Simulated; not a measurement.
# SnI4Be, PBE0: a self-consistent calculation at fixed positions

Program: an electronic-structure code (development build), plane waves with its own PAW datasets. The cell is a crystal's, with a point defect. It was generated, and needn't be a real material.

## Input

Lengths are in Å, energies in eV and positions fractional. Keys for the starting density, mixing and convergence are left out.

```yaml
crystal:
  lattice:
    - [6.150993, 0.087589, 0.073935]
    - [0.087589, 6.621823, 0.014557]
    - [0.073935, 0.014557, 6.193706]
  atoms:
    - { symbol: Sn, position: [0.006757, 0.074184, 0.005132] }
    - { symbol: I, position: [0.23325, 0.272105, 0.242219] }
    - { symbol: I, position: [0.75221, 0.714042, 0.260669] }
    - { symbol: I, position: [0.26344, 0.69828, 0.742543] }
    - { symbol: I, position: [0.776226, 0.250119, 0.693654] }
    - { symbol: Be, position: [0.987019, 0.990956, 0.517339] }
kpoints:
  mp_grid: { grid: [2, 2, 2], shift: [0, 0, 0] }
magnetization:
  spin_polarized: false
scf:
  occupations: { method: fermi_dirac, width: 0.0228 }
hamiltonian:
  pseudopotentials: { kind: paw }
  xc: pbe0
basis:
  ecutwfc: 420
```

## Result

The hybrid ran on the mesh above. Its free energy and density were then corrected to a 3×3×3 mesh, by adding the change that a PBE run showed between the two meshes.

- Free energy: -36186.5271 eV per cell, -6031.0878 eV per atom (its zero depends on the PAW datasets)
- Valence electrons: 84
- k-points at the start of the run: 8
- Spin: not polarised

Electrons near each atom are the smooth valence density's integral over a sphere (radii in Å: Sn 1.40, I 1.40, Be 1.31). The spheres may overlap, only waves up to 11 Å⁻¹ are summed, and the values aren't ionic charges.

| Atom | Electrons |
|---|---|
| Sn 1 | 12.32 |
| I 2 | 15.21 |
| I 3 | 15.04 |
| I 4 | 15.03 |
| I 5 | 15.18 |
| Be 6 | 1.28 |

Long-wave Fourier components of the smooth valence density, as its integral over the cell times exp(-iG·r), in electrons:

| h k l | d, Å | Re | Im |
|---|---|---|---|
| 0 1 0 | 6.620 | 1.93 | -5.97 |
| 0 0 1 | 6.192 | 4.45 | -1.14 |
| 1 0 0 | 6.148 | 16.1 | -0.45 |
| 1 1 0 | 4.568 | 9.76 | -6.35 |
| 0 1 1 | 4.531 | 8.42 | -1.88 |
| 0 1 -1 | 4.513 | 9.41 | -2.63 |
| 1 -1 0 | 4.445 | 10.8 | 11.8 |
| 1 0 1 | 4.416 | 9.98 | -6.76 |
| 1 0 -1 | 4.312 | 7.87 | -5.00 |
| 1 1 1 | 3.712 | -0.06 | 41.9 |
| 1 1 -1 | 3.640 | 6.43 | -49.0 |
| 1 -1 1 | 3.636 | 5.90 | -41.3 |
| 1 -1 -1 | 3.586 | 18.4 | 47.2 |
| 0 2 0 | 3.310 | -34.3 | -15.4 |

This state isn't known to be the ground state.
